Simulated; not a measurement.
# GeS4SrLi2, PBE: a self-consistent calculation at fixed positions

Program: an electronic-structure code (development build), plane waves with its own PAW datasets. The cell is strained, with displaced atoms. It was generated, and needn't be a real material.

## Input

Lengths are in Å, energies in eV and positions fractional. Keys for the starting density, mixing and convergence are left out.

```yaml
crystal:
  lattice:
    - [-3.272243, 3.271375, 3.84981]
    - [3.189776, -3.290312, 3.796189]
    - [3.249239, 3.267307, -3.865793]
  atoms:
    - { symbol: Ge, position: [0.582333, 0.526504, 0.047897] }
    - { symbol: S, position: [0.175669, 0.553885, 0.018757] }
    - { symbol: S, position: [0.467503, 0.482903, 0.603065] }
    - { symbol: S, position: [0.528995, 0.167664, 0.01297] }
    - { symbol: S, position: [0.824104, 0.82261, 0.372272] }
    - { symbol: Sr, position: [0.019005, 0.99361, 0.97982] }
    - { symbol: Li, position: [0.789643, 0.282236, 0.538605] }
    - { symbol: Li, position: [0.251874, 0.727671, 0.497331] }
kpoints:
  mp_grid: { grid: [4, 4, 4], shift: [0.5, 0.0, 0.0] }
magnetization:
  spin_polarized: false
scf:
  occupations: { method: fermi_dirac }
  lower_state_search: "off"
hamiltonian:
  pseudopotentials: { kind: paw }
  xc: pbe
basis:
  ecutwfc: 420
```

## Result

- Free energy: -11861.9320 eV per cell, -1482.7415 eV per atom (its zero depends on the PAW datasets)
- Energy extrapolated to zero smearing: -11861.9320 eV per cell
- Valence electrons: 54
- k-points at the start of the run: 32
- Spin: not polarised

Electrons near each atom are the smooth valence density's integral over a sphere (radii in Å: Ge 1.40, S 1.32, Sr 1.40, Li 1.40). The spheres may overlap, only waves up to 11 Å⁻¹ are summed, and the values aren't ionic charges.

| Atom | Electrons |
|---|---|
| Ge 1 | 14.40 |
| S 2 | 5.40 |
| S 3 | 5.38 |
| S 4 | 5.62 |
| S 5 | 6.32 |
| Sr 6 | 8.02 |
| Li 7 | 2.78 |
| Li 8 | 2.92 |

Long-wave Fourier components of the smooth valence density, as its integral over the cell times exp(-iG·r), in electrons:

| h k l | d, Å | Re | Im |
|---|---|---|---|
| 0 1 -1 | 4.981 | -7.35 | -3.19 |
| 1 0 -1 | 4.978 | -7.87 | -0.48 |
| 1 0 0 | 4.957 | -7.56 | 4.71 |
| 0 1 0 | 4.873 | -10.0 | 3.40 |
| 1 -1 0 | 4.604 | 15.7 | -4.51 |
| 0 0 1 | 4.571 | 15.4 | -3.38 |
| 1 1 -1 | 3.822 | 6.44 | -4.65 |
| 1 -1 1 | 3.269 | 7.81 | -7.44 |
| 1 -1 -1 | 3.219 | 10.1 | -2.28 |
| 1 1 -2 | 2.960 | 17.5 | 6.94 |
| 2 0 -1 | 2.958 | 14.5 | -16.5 |
| 0 2 -1 | 2.924 | 16.5 | -8.57 |
| 1 1 0 | 2.905 | 14.8 | 0.80 |
| 2 -1 0 | 2.735 | -0.82 | 11.0 |

This state isn't known to be the ground state.
